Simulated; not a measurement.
# NBrTm2, r2SCAN: a self-consistent calculation at fixed positions

Program: an electronic-structure code (development build), plane waves with its own PAW datasets. The cell is a known structure type with other elements put in, then strained and with its atoms displaced. It was generated, and needn't be a real material.

## Input

Lengths are in Å, energies in eV and positions fractional. Keys for the starting density, mixing and convergence are left out.

```yaml
crystal:
  lattice:
    - [1.9131, 3.311534, 0.018285]
    - [-1.899808, 3.30386, 0.040825]
    - [-0.044808, -2.143998, 6.876581]
  atoms:
    - { symbol: "N", position: [0.43467, 0.474965, 0.482119] }
    - { symbol: Br, position: [0.960315, 0.923702, 0.983484] }
    - { symbol: Tm, position: [0.282992, 0.206918, 0.707409] }
    - { symbol: Tm, position: [0.746326, 0.767834, 0.24225] }
kpoints:
  mp_grid: { grid: [6, 6, 3], shift: [0.5, 0.5, 0.0] }
magnetization:
  spin_polarized: false
scf:
  occupations: { method: fermi_dirac }
  lower_state_search: standard
hamiltonian:
  pseudopotentials: { kind: paw }
  xc: r2scan
basis:
  ecutwfc: 500
```

## Result

- Free energy: -29026.1848 eV per cell, -7256.5462 eV per atom (its zero depends on the PAW datasets)
- Energy extrapolated to zero smearing: -29025.8995 eV per cell
- Valence electrons: 58
- k-points at the start of the run: 54
- Spin: not polarised

Electrons near each atom are the smooth valence density's integral over a sphere (radii in Å: N 1.02, Br 1.40, Tm 1.40). The spheres may overlap, only waves up to 11 Å⁻¹ are summed, and the values aren't ionic charges.

| Atom | Electrons |
|---|---|
| N 1 | 4.58 |
| Br 2 | 6.37 |
| Tm 3 | 20.91 |
| Tm 4 | 20.95 |

Long-wave Fourier components of the smooth valence density, as its integral over the cell times exp(-iG·r), in electrons:

| h k l | d, Å | Re | Im |
|---|---|---|---|
| 0 0 1 | 6.895 | -3.56 | -0.67 |
| 0 0 2 | 3.448 | -24.2 | -8.73 |
| 1 0 0 | 3.267 | -4.09 | -0.33 |
| 0 1 0 | 3.266 | 5.48 | 1.46 |
| 1 1 -1 | 3.257 | 0.30 | 0.08 |
| 1 1 0 | 3.167 | -27.1 | 4.54 |
| 1 0 -1 | 3.153 | -24.2 | 9.43 |
| 0 1 -1 | 3.124 | -25.7 | 3.87 |
| 0 1 1 | 2.805 | 33.6 | 9.12 |
| 1 0 1 | 2.786 | 35.4 | 4.50 |
| 1 1 -2 | 2.764 | 33.4 | -7.34 |
| 1 1 1 | 2.606 | 4.30 | 0.51 |
| 1 0 -2 | 2.586 | 7.80 | -4.15 |
| 0 1 -2 | 2.555 | -0.32 | 0.58 |

This state isn't known to be the ground state.
